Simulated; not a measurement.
# Ce2BiO2, r2SCAN: a self-consistent calculation at fixed positions

Program: an electronic-structure code (development build), plane waves with its own PAW datasets. The cell is strained, with displaced atoms. It was generated, and needn't be a real material.

## Input

Lengths are in Å, energies in eV and positions fractional. Keys for the starting density, mixing and convergence are left out.

```yaml
crystal:
  lattice:
    - [-0.011339, 4.101846, 0.006887]
    - [4.126641, -0.011339, 0.014878]
    - [2.03232, 2.033529, -7.005769]
  atoms:
    - { symbol: Ce, position: [0.245522, 0.34234, 0.299281] }
    - { symbol: Ce, position: [0.652835, 0.629392, 0.673677] }
    - { symbol: Bi, position: [0.005305, 0.965577, 0.963834] }
    - { symbol: O, position: [0.340908, 0.702845, 0.482312] }
    - { symbol: O, position: [0.701397, 0.17156, 0.511252] }
kpoints:
  mp_grid: { grid: [5, 5, 3], shift: [0.0, 0.5, 0.0] }
magnetization:
  spin_polarized: false
scf:
  occupations: { method: fermi_dirac }
  lower_state_search: "off"
hamiltonian:
  pseudopotentials: { kind: paw }
  xc: r2scan
basis:
  ecutwfc: 500
```

## Result

- Free energy: -26734.8385 eV per cell, -5346.9677 eV per atom (its zero depends on the PAW datasets)
- Energy extrapolated to zero smearing: -26734.6526 eV per cell
- Valence electrons: 51
- k-points at the start of the run: 38
- Spin: not polarised

Electrons near each atom are the smooth valence density's integral over a sphere (radii in Å: Ce 1.40, Bi 1.40, O 0.95). The spheres may overlap, only waves up to 11 Å⁻¹ are summed, and the values aren't ionic charges.

| Atom | Electrons |
|---|---|
| Ce 1 | 9.20 |
| Ce 2 | 9.36 |
| Bi 3 | 12.93 |
| O 4 | 5.68 |
| O 5 | 5.69 |

Long-wave Fourier components of the smooth valence density, as its integral over the cell times exp(-iG·r), in electrons:

| h k l | d, Å | Re | Im |
|---|---|---|---|
| 0 0 1 | 7.016 | -6.04 | 2.15 |
| 0 1 0 | 3.967 | 2.82 | 1.90 |
| 0 1 1 | 3.951 | 2.90 | 3.26 |
| 1 0 0 | 3.941 | 2.27 | -0.93 |
| 1 0 1 | 3.933 | 4.25 | -2.45 |
| 0 0 2 | 3.508 | 10.2 | 3.06 |
| 0 1 -1 | 3.106 | 15.8 | -0.65 |
| 1 0 -1 | 3.089 | 21.8 | -0.61 |
| 0 1 2 | 3.083 | 14.8 | 7.13 |
| 1 0 2 | 3.079 | 12.5 | 7.43 |
| 1 -1 0 | 2.917 | 7.98 | 4.29 |
| 1 1 1 | 2.901 | 6.61 | 4.78 |
| 1 -1 1 | 2.696 | 13.9 | -4.24 |
| 1 -1 -1 | 2.691 | 7.44 | -7.92 |

This state isn't known to be the ground state.
